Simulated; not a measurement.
# Se8Si2Sc3Na, r2SCAN: a self-consistent calculation at fixed positions

Program: an electronic-structure code (development build), plane waves with its own PAW datasets. The cell is a known structure type with other elements put in, then strained and with its atoms displaced. It was generated, and needn't be a real material.

## Input

Lengths are in Å, energies in eV and positions fractional. Keys for the starting density, mixing and convergence are left out.

```yaml
crystal:
  lattice:
    - [7.874617, 0.115178, -0.254934]
    - [-3.837561, 7.115968, 0.26942]
    - [-0.205467, 0.132108, 6.401661]
  atoms:
    - { symbol: Se, position: [0.334661, 0.673188, 0.761659] }
    - { symbol: Se, position: [0.675277, 0.329964, 0.225073] }
    - { symbol: Se, position: [0.656373, 0.813195, 0.238932] }
    - { symbol: Se, position: [0.170282, 0.819459, 0.233213] }
    - { symbol: Se, position: [0.168931, 0.362397, 0.236681] }
    - { symbol: Se, position: [0.815497, 0.645246, 0.76665] }
    - { symbol: Se, position: [0.816396, 0.183986, 0.76466] }
    - { symbol: Se, position: [0.350399, 0.177014, 0.763028] }
    - { symbol: Si, position: [0.338661, 0.665491, 0.400247] }
    - { symbol: Si, position: [0.677159, 0.343306, 0.605153] }
    - { symbol: Sc, position: [0.506225, 0.007454, 0.998559] }
    - { symbol: Sc, position: [0.00138, 0.497564, 0.000658] }
    - { symbol: Sc, position: [0.507683, 0.505407, 0.997401] }
    - { symbol: Na, position: [0.992375, 0.996378, 0.488003] }
kpoints:
  mp_grid: { grid: [3, 3, 3], shift: [0.5, 0.5, 0.0] }
magnetization:
  spin_polarized: false
scf:
  occupations: { method: fermi_dirac }
  lower_state_search: "off"
hamiltonian:
  pseudopotentials: { kind: paw }
  xc: r2scan
basis:
  ecutwfc: 500
```

## Result

- Free energy: -53030.8625 eV per cell, -3787.9187 eV per atom (its zero depends on the PAW datasets)
- Energy extrapolated to zero smearing: -53030.8020 eV per cell
- Valence electrons: 178
- k-points at the start of the run: 14
- Spin: not polarised

Electrons near each atom are the smooth valence density's integral over a sphere (radii in Å: Se 1.40, Si 1.40, Sc 1.40, Na 1.40). The spheres may overlap, only waves up to 11 Å⁻¹ are summed, and the values aren't ionic charges.

| Atom | Electrons |
|---|---|
| Se 1 | 15.20 |
| Se 2 | 15.19 |
| Se 3 | 15.10 |
| Se 4 | 15.11 |
| Se 5 | 15.16 |
| Se 6 | 15.15 |
| Se 7 | 15.25 |
| Se 8 | 15.09 |
| Si 9 | 3.30 |
| Si 10 | 3.37 |
| Sc 11 | 9.45 |
| Sc 12 | 9.56 |
| Sc 13 | 9.45 |
| Na 14 | 8.23 |

Long-wave Fourier components of the smooth valence density, as its integral over the cell times exp(-iG·r), in electrons:

| h k l | d, Å | Re | Im |
|---|---|---|---|
| 0 1 0 | 7.167 | -12.8 | 0.82 |
| 1 0 0 | 6.982 | -9.18 | 3.28 |
| 1 -1 0 | 6.805 | -11.7 | -0.31 |
| 0 0 1 | 6.388 | 26.4 | -0.23 |
| 0 1 1 | 4.871 | -8.45 | -0.71 |
| 1 -1 -1 | 4.846 | -22.6 | -1.10 |
| 1 0 -1 | 4.804 | -9.67 | 5.62 |
| 0 1 -1 | 4.672 | -22.0 | -1.69 |
| 1 0 1 | 4.627 | -19.3 | -2.84 |
| 1 -1 1 | 4.489 | -8.84 | -2.39 |
| 1 1 0 | 4.139 | 4.19 | -0.93 |
| 1 -2 0 | 4.028 | 4.75 | -7.21 |
| 2 -1 0 | 3.930 | 3.65 | 2.06 |
| 0 2 0 | 3.583 | -23.1 | -0.69 |

This state isn't known to be the ground state.
